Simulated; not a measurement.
# Ag2Sn2, PBE with spin-orbit coupling: a self-consistent calculation at fixed positions

Program: an electronic-structure code (development build), plane waves with its own PAW datasets. The cell is a known structure type with other elements put in, then strained and with its atoms displaced. It was generated, and needn't be a real material.

## Input

Lengths are in Å, energies in eV and positions fractional. Keys for the starting density, mixing and convergence are left out.

```yaml
crystal:
  lattice:
    - [2.092076, 3.774741, 0.044177]
    - [-2.171353, 3.820512, 0.039729]
    - [0.005683, 0.061896, 5.596572]
  atoms:
    - { symbol: Ag, position: [0.052709, 0.002384, 0.975006] }
    - { symbol: Ag, position: [0.09742, 0.962121, 0.500166] }
    - { symbol: Sn, position: [0.349924, 0.312501, 0.271483] }
    - { symbol: Sn, position: [0.602588, 0.720346, 0.786539] }
kpoints:
  mp_grid: { grid: [5, 5, 3], shift: [0.0, 0.0, 0.0] }
magnetization:
  noncollinear: true
  spin_orbit: true
scf:
  occupations: { method: fermi_dirac }
hamiltonian:
  pseudopotentials: { kind: paw_fr }
  xc: pbe
basis:
  ecutwfc: 420
```

## Result

- Free energy: -27236.6165 eV per cell, -6809.1541 eV per atom (its zero depends on the PAW datasets)
- Energy extrapolated to zero smearing: -27236.5803 eV per cell
- Valence electrons: 66
- k-points at the start of the run: 38
- Spin: spinor wavefunctions, with every site's spin moment under 0.01 μB

Electrons near each atom are the smooth valence density's integral over a sphere (radii in Å: Ag 1.40, Sn 1.40). The spheres may overlap, only waves up to 11 Å⁻¹ are summed, and the values aren't ionic charges.

| Atom | Electrons |
|---|---|
| Ag 1 | 18.38 |
| Ag 2 | 18.29 |
| Sn 3 | 12.22 |
| Sn 4 | 12.49 |

Long-wave Fourier components of the smooth valence density, as its integral over the cell times exp(-iG·r), in electrons:

| h k l | d, Å | Re | Im |
|---|---|---|---|
| 0 0 1 | 5.596 | 0.87 | 2.44 |
| 1 1 0 | 3.796 | 17.8 | -10.7 |
| 0 1 0 | 3.751 | 23.0 | 3.78 |
| 1 0 0 | 3.684 | 12.1 | -14.9 |
| 1 1 1 | 3.174 | 15.0 | 0.37 |
| 0 1 1 | 3.128 | -15.4 | 3.40 |
| 1 1 -1 | 3.110 | -15.3 | -4.92 |
| 0 1 -1 | 3.103 | 15.9 | -4.03 |
| 1 0 1 | 3.095 | -10.2 | 5.62 |
| 1 0 -1 | 3.059 | 11.4 | 4.94 |
| 0 0 2 | 2.798 | 9.06 | 9.13 |
| 1 1 2 | 2.276 | 25.4 | -6.10 |
| 0 1 2 | 2.252 | 20.7 | 4.06 |
| 1 0 2 | 2.242 | 24.8 | -7.35 |

This state isn't known to be the ground state.
